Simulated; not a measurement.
# O6CaBa2W, a composed functional: a self-consistent calculation at fixed positions

Program: an electronic-structure code (development build), plane waves with its own PAW datasets. The cell is strained, with displaced atoms. It was generated, and needn't be a real material.

## Input

Lengths are in Å, energies in eV and positions fractional. Keys for the starting density, mixing and convergence are left out.

```yaml
crystal:
  lattice:
    - [-0.000736, 6.062894, 0.008782]
    - [6.03038, -0.000736, 0.019796]
    - [3.000807, 3.024861, -4.247941]
  atoms:
    - { symbol: O, position: [0.265273, 0.197307, 0.004861] }
    - { symbol: O, position: [0.221445, 0.726495, 0.995533] }
    - { symbol: O, position: [0.72834, 0.792883, 0.996355] }
    - { symbol: O, position: [0.782476, 0.260006, 0.011469] }
    - { symbol: Ca, position: [0.497732, 0.49707, 0.005556] }
    - { symbol: Ba, position: [0.750925, 0.249469, 0.500954] }
    - { symbol: Ba, position: [0.268161, 0.760249, 0.473777] }
    - { symbol: W, position: [0.006388, 0.010907, 0.989641] }
    - { symbol: O, position: [0.212611, 0.215029, 0.561862] }
    - { symbol: O, position: [0.768706, 0.772628, 0.448412] }
kpoints:
  mp_grid: { grid: [4, 4, 4], shift: [0.0, 0.5, 0.5] }
magnetization:
  spin_polarized: false
scf:
  occupations: { method: methfessel_paxton, width: 0.0951 }
  lower_state_search: "off"
hamiltonian:
  pseudopotentials: { kind: paw }
  xc: { exchange: r2scan, correlation: pbe }
basis:
  ecutwfc: 500
```

## Result

- Free energy: -27570.5421 eV per cell, -2757.0542 eV per atom (its zero depends on the PAW datasets)
- Energy extrapolated to zero smearing: -27570.5421 eV per cell
- Valence electrons: 80
- k-points at the start of the run: 32
- Spin: not polarised

Electrons near each atom are the smooth valence density's integral over a sphere (radii in Å: O 0.95, Ca 1.40, Ba 1.40, W 1.40). The spheres may overlap, only waves up to 11 Å⁻¹ are summed, and the values aren't ionic charges.

| Atom | Electrons |
|---|---|
| O 1 | 5.73 |
| O 2 | 5.68 |
| O 3 | 5.70 |
| O 4 | 5.71 |
| Ca 5 | 8.77 |
| Ba 6 | 7.33 |
| Ba 7 | 7.33 |
| W 8 | 12.88 |
| O 9 | 5.81 |
| O 10 | 5.73 |

Long-wave Fourier components of the smooth valence density, as the integral over the cell of the density times exp(-iG·r), in electrons:

| h k l | d, Å | Re | Im |
|---|---|---|---|
| 1 0 0 | 4.947 | 4.75 | -0.35 |
| 0 1 0 | 4.938 | 7.20 | -0.58 |
| 1 0 1 | 4.934 | 5.34 | 0.28 |
| 0 1 1 | 4.908 | 6.51 | 0.19 |
| 1 -1 0 | 4.276 | 15.3 | 1.29 |
| 1 1 1 | 4.275 | 15.7 | -0.02 |
| 0 0 1 | 4.262 | 17.1 | -0.47 |
| 2 0 1 | 3.031 | 11.7 | 0.41 |
| 1 1 0 | 3.029 | 10.9 | -2.24 |
| 1 -1 1 | 3.023 | 10.3 | 1.48 |
| 0 2 1 | 3.015 | 12.3 | -0.97 |
| 1 -1 -1 | 3.015 | 10.3 | -1.02 |
| 1 1 2 | 3.008 | 10.4 | -0.39 |
| 2 1 1 | 2.585 | 6.48 | -0.47 |

This state isn't known to be the ground state.
